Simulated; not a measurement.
# Lu6MoSb2, PBE: a self-consistent calculation at fixed positions

Program: an electronic-structure code (development build), plane waves with its own PAW datasets. The cell is disordered. It was generated, and needn't be a real material.

## Input

Lengths are in Å, energies in eV and positions fractional. Keys for the starting density, mixing and convergence are left out.

```yaml
crystal:
  lattice:
    - [6.133465, 0.685515, 1.906727]
    - [-1.209923, 5.889914, 1.037268]
    - [-0.030818, -0.638212, 6.663896]
  atoms:
    - { symbol: Lu, position: [0.536956, 0.971164, 0.413708] }
    - { symbol: Lu, position: [0.899342, 0.268668, 0.064426] }
    - { symbol: Lu, position: [0.810586, 0.773065, 0.978254] }
    - { symbol: Mo, position: [0.630534, 0.271949, 0.753242] }
    - { symbol: Lu, position: [0.274456, 0.580068, 0.742906] }
    - { symbol: Lu, position: [0.98341, 0.549512, 0.424447] }
    - { symbol: Lu, position: [0.292011, 0.953721, 0.054904] }
    - { symbol: Sb, position: [0.127327, 0.144621, 0.645585] }
    - { symbol: Sb, position: [0.407673, 0.491535, 0.126986] }
kpoints:
  mp_grid: { grid: [3, 3, 3], shift: [0.0, 0.0, 0.5] }
magnetization:
  spin_polarized: false
scf:
  occupations: { method: fermi_dirac }
  lower_state_search: "off"
hamiltonian:
  pseudopotentials: { kind: paw }
  xc: pbe
basis:
  ecutwfc: 420
```

## Result

- Free energy: -106317.8704 eV per cell, -11813.0967 eV per atom (its zero depends on the PAW datasets)
- Energy extrapolated to zero smearing: -106317.7132 eV per cell
- Valence electrons: 194
- k-points at the start of the run: 14
- Spin: not polarised

Electrons near each atom are the smooth valence density's integral over a sphere (radii in Å: Lu 1.40, Mo 1.40, Sb 1.40). The spheres may overlap, only waves up to 11 Å⁻¹ are summed, and the values aren't ionic charges.

| Atom | Electrons |
|---|---|
| Lu 1 | 22.85 |
| Lu 2 | 23.00 |
| Lu 3 | 22.89 |
| Mo 4 | 12.40 |
| Lu 5 | 23.00 |
| Lu 6 | 22.86 |
| Lu 7 | 22.92 |
| Sb 8 | 13.20 |
| Sb 9 | 13.24 |

Long-wave Fourier components of the smooth valence density, as its integral over the cell times exp(-iG·r), in electrons:

| h k l | d, Å | Re | Im |
|---|---|---|---|
| 0 0 1 | 6.401 | 25.4 | 0.37 |
| 1 0 0 | 6.191 | 7.61 | -9.80 |
| 0 1 0 | 6.072 | -3.49 | 5.20 |
| 1 0 1 | 5.255 | 19.2 | 7.79 |
| 0 1 1 | 4.622 | 11.3 | -9.73 |
| 1 -1 0 | 4.471 | -34.8 | 11.0 |
| 0 1 -1 | 4.216 | 4.71 | 14.9 |
| 1 1 0 | 4.210 | -18.6 | -4.98 |
| 1 1 1 | 4.023 | 12.7 | 6.79 |
| 1 0 -1 | 3.929 | -8.02 | 6.68 |
| 1 -1 1 | 3.927 | 21.4 | 13.1 |
| 1 -1 -1 | 3.450 | 33.3 | -21.2 |
| 1 0 2 | 3.242 | -4.56 | 21.3 |
| 0 0 2 | 3.200 | 33.3 | -8.86 |

This state isn't known to be the ground state.
